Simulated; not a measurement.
# LaCo2B2, r2SCAN: a self-consistent calculation at fixed positions

Program: an electronic-structure code (development build), plane waves with its own PAW datasets. The cell is strained, with displaced atoms. It was generated, and needn't be a real material.

## Input

Lengths are in Å, energies in eV and positions fractional. Keys for the starting density, mixing and convergence are left out.

```yaml
crystal:
  lattice:
    - [0.066625, 3.531841, 0.010539]
    - [3.714245, 0.066625, 0.007983]
    - [1.879159, 1.784345, -5.241374]
  atoms:
    - { symbol: La, position: [0.988634, 0.986559, 0.011695] }
    - { symbol: Co, position: [0.751163, 0.2395, 0.518772] }
    - { symbol: Co, position: [0.188287, 0.742608, 0.500881] }
    - { symbol: B, position: [0.350887, 0.408867, 0.224809] }
    - { symbol: B, position: [0.622964, 0.64082, 0.732806] }
kpoints:
  mp_grid: { grid: [5, 5, 4], shift: [0.5, 0.0, 0.5] }
magnetization:
  spin_polarized: false
scf:
  occupations: { method: methfessel_paxton, width: 0.2238 }
  lower_state_search: "off"
hamiltonian:
  pseudopotentials: { kind: paw }
  xc: r2scan
basis:
  ecutwfc: 500
```

## Result

- Free energy: -16840.5008 eV per cell, -3368.1002 eV per atom (its zero depends on the PAW datasets)
- Energy extrapolated to zero smearing: -16840.5026 eV per cell
- Valence electrons: 51
- k-points at the start of the run: 50
- Spin: not polarised

Electrons near each atom are the smooth valence density's integral over a sphere (radii in Å: La 1.40, Co 1.39, B 1.15). The spheres may overlap, only waves up to 11 Å⁻¹ are summed, and the values aren't ionic charges.

| Atom | Electrons |
|---|---|
| La 1 | 8.34 |
| Co 2 | 16.90 |
| Co 3 | 16.95 |
| B 4 | 2.61 |
| B 5 | 2.74 |

Long-wave Fourier components of the smooth valence density, as its integral over the cell times exp(-iG·r), in electrons:

| h k l | d, Å | Re | Im |
|---|---|---|---|
| 0 0 1 | 5.250 | -22.8 | 1.34 |
| 0 1 0 | 3.505 | 2.83 | 0.85 |
| 0 1 1 | 3.495 | 4.02 | 0.12 |
| 1 0 0 | 3.352 | 7.83 | 1.14 |
| 1 0 1 | 3.340 | -4.30 | -1.41 |
| 0 0 2 | 2.625 | 23.9 | -3.94 |
| 1 1 1 | 2.606 | -17.1 | -3.80 |
| 0 1 -1 | 2.552 | 2.56 | -0.10 |
| 0 1 2 | 2.542 | 1.89 | 0.15 |
| 1 -1 0 | 2.512 | -17.4 | -2.55 |
| 1 0 -1 | 2.493 | 0.97 | -0.50 |
| 1 0 2 | 2.478 | 10.6 | 0.65 |
| 1 1 0 | 2.341 | 22.9 | 5.56 |
| 1 1 2 | 2.328 | 22.9 | 2.59 |

This state isn't known to be the ground state.
